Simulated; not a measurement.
# Al2ReSe3S, r2SCAN +U: a self-consistent calculation at fixed positions

Program: an electronic-structure code (development build), plane waves with its own PAW datasets. The cell is a crystal's, with a point defect. It was generated, and needn't be a real material.

## Input

Lengths are in Å, energies in eV and positions fractional. Keys for the starting density, mixing and convergence are left out.

```yaml
crystal:
  lattice:
    - [0.14456, 5.378309, -0.002459]
    - [5.349833, 0.14456, 0.07814]
    - [2.673684, 2.763748, -5.042516]
  symmetry: { detect: false, time_reversal: true }
  atoms:
    - { symbol: Al, position: [0.759286, 0.228027, 0.527853] }
    - { symbol: Re, position: [0.975711, 0.001232, 0.997076], spin: 2.0 }
    - { symbol: Se, position: [0.395888, 0.389101, 0.75823] }
    - { symbol: Se, position: [0.588945, 0.085463, 0.271079] }
    - { symbol: Se, position: [0.873003, 0.848301, 0.721344] }
    - { symbol: S, position: [0.150438, 0.610415, 0.236137] }
    - { symbol: Al, position: [0.516036, 0.496745, 0.002144] }
kpoints:
  mp_grid: { grid: [4, 4, 4], shift: [0.5, 0.0, 0.0] }
magnetization:
  spin_polarized: true
scf:
  occupations: { method: fermi_dirac, width: 0.0316 }
  lower_state_search: "off"
hamiltonian:
  pseudopotentials: { kind: paw }
  xc: r2scan
  hubbard:
    projectors: atomic
    sites: [{ l: d, u_eff: 0.63, site: 1 }]
    double_counting: amf
basis:
  ecutwfc: 500
```

## Result

- Free energy: -29302.1152 eV per cell, -4186.0165 eV per atom (its zero depends on the PAW datasets)
- Energy extrapolated to zero smearing: -29302.1126 eV per cell
- Valence electrons: 75
- k-points at the start of the run: 32
- Spin: collinear
- Total spin moment of the cell: about 0.5 μB

Electrons near each atom are the smooth valence density's integral over a sphere (radii in Å: Al 1.40, Re 1.40, Se 1.40, S 1.32). The spheres may overlap, only waves up to 11 Å⁻¹ are summed, and the values aren't ionic charges. The spin moments are the program's own, from other spheres that don't overlap.

| Atom | Electrons | Spin moment, μB |
|---|---|---|
| Al 1 | 2.60 | 0.01 |
| Re 2 | 13.78 | 0.18 |
| Se 3 | 15.42 | 0.01 |
| Se 4 | 15.51 | 0.02 |
| Se 5 | 15.52 | 0.01 |
| S 6 | 5.55 | 0.00 |
| Al 7 | 2.97 | 0.00 |

Eigenvalues of the Hubbard occupation matrices (spin up; spin down):

- Re 2 5d: 0.44 0.52 0.76 0.94 0.95; 0.44 0.50 0.55 0.92 0.94

Long-wave Fourier components of the smooth valence density, as its integral over the cell times exp(-iG·r), in electrons:

| h k l | d, Å | Re | Im |
|---|---|---|---|
| 0 0 1 | 5.079 | 8.79 | 9.66 |
| 0 1 0 | 4.786 | 16.0 | -3.36 |
| 1 0 1 | 4.753 | 11.3 | 4.73 |
| 1 0 0 | 4.745 | -0.19 | 8.40 |
| 0 1 1 | 4.673 | 0.16 | -10.6 |
| 1 1 1 | 3.895 | 1.83 | 4.93 |
| 1 -1 0 | 3.690 | 18.5 | 0.47 |
| 1 1 0 | 3.120 | 5.14 | 36.2 |
| 1 1 2 | 3.062 | 14.1 | -32.2 |
| 1 -1 1 | 3.016 | 11.9 | 36.6 |
| 1 -1 -1 | 2.955 | 5.79 | -33.2 |
| 0 1 -1 | 2.898 | 9.99 | 8.24 |
| 1 0 2 | 2.867 | 17.7 | -8.49 |
| 1 0 -1 | 2.862 | 4.48 | -8.12 |

This state isn't known to be the ground state.
